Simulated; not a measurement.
# PdCoO2, r2SCAN: a self-consistent calculation at fixed positions

Program: an electronic-structure code (development build), plane waves with its own PAW datasets. The cell is strained, with displaced atoms. It was generated, and needn't be a real material.

## Input

Lengths are in Å, energies in eV and positions fractional. Keys for the starting density, mixing and convergence are left out.

```yaml
crystal:
  lattice:
    - [1.46925, 2.422478, -0.048666]
    - [-1.390585, 2.377061, 0.011178]
    - [-0.151589, -1.645188, 6.025909]
  atoms:
    - { symbol: Pd, position: [0.006505, 0.079173, 0.008821], spin: 1.0 }
    - { symbol: Co, position: [0.474757, 0.500813, 0.488366], spin: 3.0 }
    - { symbol: O, position: [0.07358, 0.113985, 0.328034] }
    - { symbol: O, position: [0.915289, 0.921034, 0.67808] }
kpoints:
  mp_grid: { grid: [7, 7, 3], shift: [0.0, 0.0, 0.5] }
magnetization:
  spin_polarized: true
scf:
  occupations: { method: gaussian, width: 0.2075 }
hamiltonian:
  pseudopotentials: { kind: paw }
  xc: r2scan
basis:
  ecutwfc: 500
```

## Result

- Free energy: -13253.0430 eV per cell, -3313.2607 eV per atom (its zero depends on the PAW datasets)
- Energy extrapolated to zero smearing: -13253.0272 eV per cell
- Valence electrons: 47
- k-points at the start of the run: 74
- Spin: collinear
- Total spin moment of the cell: about 0.0 μB

Electrons near each atom are the smooth valence density's integral over a sphere (radii in Å: Pd 1.40, Co 1.39, O 0.95). The spheres may overlap, only waves up to 11 Å⁻¹ are summed, and the values aren't ionic charges. The spin moments are the program's own, from other spheres that don't overlap.

| Atom | Electrons | Spin moment, μB |
|---|---|---|
| Pd 1 | 17.52 | 0.02 |
| Co 2 | 17.71 | 0.01 |
| O 3 | 5.81 | 0.00 |
| O 4 | 5.72 | 0.00 |

Long-wave Fourier components of the smooth valence density, as its integral over the cell times exp(-iG·r), in electrons:

| h k l | d, Å | Re | Im |
|---|---|---|---|
| 0 0 1 | 6.009 | -4.58 | -1.89 |
| 0 0 2 | 3.005 | 18.8 | 0.70 |
| 1 0 0 | 2.452 | 5.19 | -1.93 |
| 1 0 -1 | 2.427 | 20.7 | 1.10 |
| 0 1 0 | 2.408 | 3.31 | -5.10 |
| 1 1 -1 | 2.382 | 1.66 | -5.41 |
| 0 1 -1 | 2.322 | 19.8 | -4.76 |
| 1 1 0 | 2.310 | 21.4 | -3.19 |
| 0 1 1 | 2.158 | 11.4 | -2.87 |
| 1 0 1 | 2.140 | 12.5 | 1.46 |
| 1 1 -2 | 2.130 | 11.0 | -3.04 |
| 1 0 -2 | 2.092 | -7.75 | 0.02 |
| 0 0 3 | 2.003 | 4.12 | -3.74 |
| 0 1 -2 | 1.984 | -8.16 | -0.93 |

This state isn't known to be the ground state.
